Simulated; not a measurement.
# S4Nd2Sr2, PBE +U with spin-orbit coupling: a self-consistent calculation at fixed positions

Program: an electronic-structure code (development build), plane waves with its own PAW datasets. The cell is a known structure type with other elements put in, at an estimated volume. It was generated, and needn't be a real material.

## Input

Lengths are in Å, energies in eV and positions fractional. Keys for the starting density, mixing and convergence are left out.

```yaml
crystal:
  lattice:
    - [8.34087, 0.0, 0.0]
    - [-2.085218, 3.611704, 0.0]
    - [-2.085218, 1.203901, 7.11072]
  atoms:
    - { symbol: S, position: [0.13, 0.74, 0.78] }
    - { symbol: S, position: [0.63, 0.74, 0.78] }
    - { symbol: S, position: [0.37, 0.26, 0.22] }
    - { symbol: S, position: [0.87, 0.26, 0.22] }
    - { symbol: Nd, position: [0.0, 0.0, 0.0], spin: 3, spin_axis: [-0.27776, 0.16036, 0.94717] }
    - { symbol: Nd, position: [0.5, 0.0, 0.0], spin: 3, spin_axis: [-0.27776, 0.16036, 0.94717] }
    - { symbol: Sr, position: [0.25, 0.5, 0.5] }
    - { symbol: Sr, position: [0.75, 0.5, 0.5] }
kpoints:
  mp_grid: { grid: [3, 5, 3], shift: [0.5, 0.5, 0.5] }
magnetization:
  noncollinear: true
  spin_orbit: true
scf:
  occupations: { method: fermi_dirac }
hamiltonian:
  pseudopotentials: { kind: paw_fr }
  xc: pbe
  hubbard:
    projectors: all-electron-ortho-atomic
    sites: [{ species: Nd, l: f, u_eff: 3.87 }]
basis:
  ecutwfc: 420
```

## Result

- Free energy: -25389.6165 eV per cell, -3173.7021 eV per atom (its zero depends on the PAW datasets)
- Energy extrapolated to zero smearing: -25389.5267 eV per cell
- Valence electrons: 72
- k-points at the start of the run: 23
- Spin: spinor wavefunctions
- Total spin moment of the cell: about (2.4, 5.6, 3.0) μB

Electrons near each atom are the smooth valence density's integral over a sphere (radii in Å: S 1.32, Nd 1.40, Sr 1.40). The spheres may overlap, only waves up to 11 Å⁻¹ are summed, and the values aren't ionic charges. The spin moments are the program's own, under a smooth weight round each atom that overlaps its neighbours', so an atom can show some of a neighbour's spin and they needn't add up to the total.

| Atom | Electrons | Spin moment (x, y, z), μB |
|---|---|---|
| S 1 | 5.38 | 0.00, -0.01, 0.00 |
| S 2 | 5.38 | 0.00, -0.01, 0.00 |
| S 3 | 5.38 | 0.00, -0.01, 0.00 |
| S 4 | 5.38 | 0.00, -0.01, 0.00 |
| Nd 5 | 11.55 | 1.05, 2.51, 1.34 |
| Nd 6 | 11.55 | 1.05, 2.51, 1.34 |
| Sr 7 | 8.02 | 0.00, 0.01, 0.00 |
| Sr 8 | 8.02 | 0.00, 0.01, 0.00 |

Eigenvalues of the Hubbard occupation matrices (spin and orbital together):

- Nd 5 4f: 0.00 0.00 0.00 0.00 0.00 0.01 0.01 0.01 0.01 0.01 0.37 0.99 0.99 1.00
- Nd 6 4f: 0.00 0.00 0.00 0.00 0.00 0.01 0.01 0.01 0.01 0.01 0.37 0.99 0.99 1.00

Long-wave Fourier components of the smooth valence density, as its integral over the cell times exp(-iG·r), in electrons:

| h k l | d, Å | Re | Im |
|---|---|---|---|
| 0 0 1 | 7.111 | 11.1 | 0.00 |
| 0 1 0 | 3.561 | 3.96 | 0.00 |
| 2 -1 -1 | 3.561 | 3.96 | 0.00 |
| 2 0 0 | 3.561 | 3.96 | 0.00 |
| 0 0 2 | 3.555 | 14.0 | 0.00 |
| 0 1 1 | 3.421 | 12.9 | 0.00 |
| 2 -1 0 | 3.421 | 12.9 | 0.00 |
| 2 0 -1 | 3.421 | 12.9 | 0.00 |
| 0 1 -1 | 2.990 | 32.8 | 0.00 |
| 2 -1 -2 | 2.990 | 32.8 | 0.00 |
| 2 0 1 | 2.990 | 32.8 | 0.00 |
| 0 1 2 | 2.757 | 0.75 | 0.00 |
| 2 -1 1 | 2.757 | 0.75 | 0.00 |
| 2 0 -2 | 2.757 | 0.75 | 0.00 |

This state isn't known to be the ground state. An open f shell has many self-consistent states, and a run often ends in a higher one.
